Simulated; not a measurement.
# S3Yb2, r2SCAN: a self-consistent calculation at fixed positions

Program: an electronic-structure code (development build), plane waves with its own PAW datasets. The system is an isolated atom, molecule or cluster in a periodic box.

## Input

Lengths are in Å, energies in eV and positions fractional. Keys for the starting density, mixing and convergence are left out.

```yaml
crystal:
  lattice:
    - [15.114237, 0.0, 0.0]
    - [0.0, 15.114237, 0.0]
    - [0.0, 0.0, 15.114237]
  atoms:
    - { symbol: S, position: [0.5, 0.5, 0.5] }
    - { symbol: Yb, position: [0.368941101, 0.424333071, 0.399083697] }
    - { symbol: Yb, position: [0.5, 0.651333857, 0.399083697] }
    - { symbol: S, position: [0.237882202, 0.5, 0.5] }
    - { symbol: S, position: [0.5, 0.348666143, 0.298167394] }
kpoints:
  mp_grid: { grid: [1, 1, 1], shift: [0.0, 0.0, 0.0] }
magnetization:
  spin_polarized: false
scf:
  occupations: { method: fermi_dirac }
  lower_state_search: standard
hamiltonian:
  pseudopotentials: { kind: paw }
  xc: r2scan
basis:
  ecutwfc: 500
```

## Result

- Free energy: -30326.8635 eV per cell, -6065.3727 eV per atom (its zero depends on the PAW datasets)
- Energy extrapolated to zero smearing: -30326.6200 eV per cell
- Valence electrons: 66
- k-points at the start of the run: 1
- Spin: not polarised

Electrons near each atom are the smooth valence density's integral over a sphere (radii in Å: S 1.32, Yb 1.40). The spheres may overlap, only waves up to 11 Å⁻¹ are summed, and the values aren't ionic charges.

| Atom | Electrons |
|---|---|
| S 1 | 5.14 |
| Yb 2 | 21.89 |
| Yb 3 | 21.95 |
| S 4 | 5.02 |
| S 5 | 5.01 |

Long-wave Fourier components of the smooth valence density, as its integral over the cell times exp(-iG·r), in electrons:

| h k l | d, Å | Re | Im |
|---|---|---|---|
| 0 0 1 | 15.114 | -51.2 | -33.0 |
| 0 1 0 | 15.114 | -49.9 | 2.94 |
| 1 0 0 | 15.114 | -50.4 | -23.1 |
| 0 1 1 | 10.687 | 39.8 | 18.0 |
| 0 1 -1 | 10.687 | 39.9 | -28.0 |
| 1 0 1 | 10.687 | 28.0 | 47.5 |
| 1 0 -1 | 10.687 | 47.5 | -8.77 |
| 1 1 0 | 10.687 | 28.4 | 14.5 |
| 1 -1 0 | 10.687 | 43.3 | 27.0 |
| 1 1 1 | 8.726 | -15.1 | -24.4 |
| 1 1 -1 | 8.726 | -28.3 | 4.48 |
| 1 -1 1 | 8.726 | -23.0 | -48.1 |
| 1 -1 -1 | 8.726 | -44.0 | -1.84 |
| 0 0 2 | 7.557 | 19.6 | 44.8 |

This state isn't known to be the ground state.
